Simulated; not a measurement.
# Ga4Cu2, PBE: a self-consistent calculation at fixed positions

Program: an electronic-structure code (development build), plane waves with its own PAW datasets. The cell is a known structure type with other elements put in, then strained and with its atoms displaced. It was generated, and needn't be a real material.

## Input

Lengths are in Å, energies in eV and positions fractional. Keys for the starting density, mixing and convergence are left out.

```yaml
crystal:
  lattice:
    - [0.026491, 3.892845, -0.05835]
    - [6.247579, -1.903662, 0.069537]
    - [-0.025812, 0.060235, -4.066617]
  atoms:
    - { symbol: Ga, position: [0.986637, 0.018664, 0.883514] }
    - { symbol: Ga, position: [0.144168, 0.343288, 0.47144] }
    - { symbol: Ga, position: [0.738377, 0.622545, 0.540904] }
    - { symbol: Ga, position: [0.569449, 0.030177, 0.508946] }
    - { symbol: Cu, position: [0.26662, 0.70181, 0.051466] }
    - { symbol: Cu, position: [0.591449, 0.312819, 0.070923] }
kpoints:
  mp_grid: { grid: [5, 3, 5], shift: [0.0, 0.5, 0.0] }
magnetization:
  spin_polarized: false
scf:
  occupations: { method: cold, width: 0.1092 }
  lower_state_search: "off"
hamiltonian:
  pseudopotentials: { kind: paw }
  xc: pbe
basis:
  ecutwfc: 420
```

## Result

- Free energy: -28381.0386 eV per cell, -4730.1731 eV per atom (its zero depends on the PAW datasets)
- Energy extrapolated to zero smearing: -28381.0379 eV per cell
- Valence electrons: 90
- k-points at the start of the run: 38
- Spin: not polarised

Electrons near each atom are the smooth valence density's integral over a sphere (radii in Å: Ga 1.40, Cu 1.40). The spheres may overlap, only waves up to 11 Å⁻¹ are summed, and the values aren't ionic charges.

| Atom | Electrons |
|---|---|
| Ga 1 | 12.12 |
| Ga 2 | 12.17 |
| Ga 3 | 11.91 |
| Ga 4 | 12.17 |
| Cu 5 | 18.24 |
| Cu 6 | 18.49 |

Long-wave Fourier components of the smooth valence density, as its integral over the cell times exp(-iG·r), in electrons:

| h k l | d, Å | Re | Im |
|---|---|---|---|
| 0 1 0 | 6.260 | -3.84 | -4.63 |
| 0 0 1 | 4.065 | 7.06 | -3.85 |
| 1 0 0 | 3.731 | -8.56 | 0.05 |
| 1 -1 0 | 3.701 | -6.58 | -1.98 |
| 0 1 -1 | 3.430 | 3.77 | -6.67 |
| 0 1 1 | 3.389 | -3.76 | 13.7 |
| 0 2 0 | 3.130 | -8.30 | -4.21 |
| 1 1 0 | 2.866 | 12.9 | 8.34 |
| 1 -2 0 | 2.826 | 5.36 | 14.3 |
| 1 0 1 | 2.783 | -7.67 | -1.35 |
| 1 -1 1 | 2.782 | -11.3 | 1.00 |
| 1 0 -1 | 2.715 | 2.83 | -20.7 |
| 1 -1 -1 | 2.694 | -6.01 | -21.8 |
| 0 2 -1 | 2.496 | -24.0 | -10.5 |

This state isn't known to be the ground state.
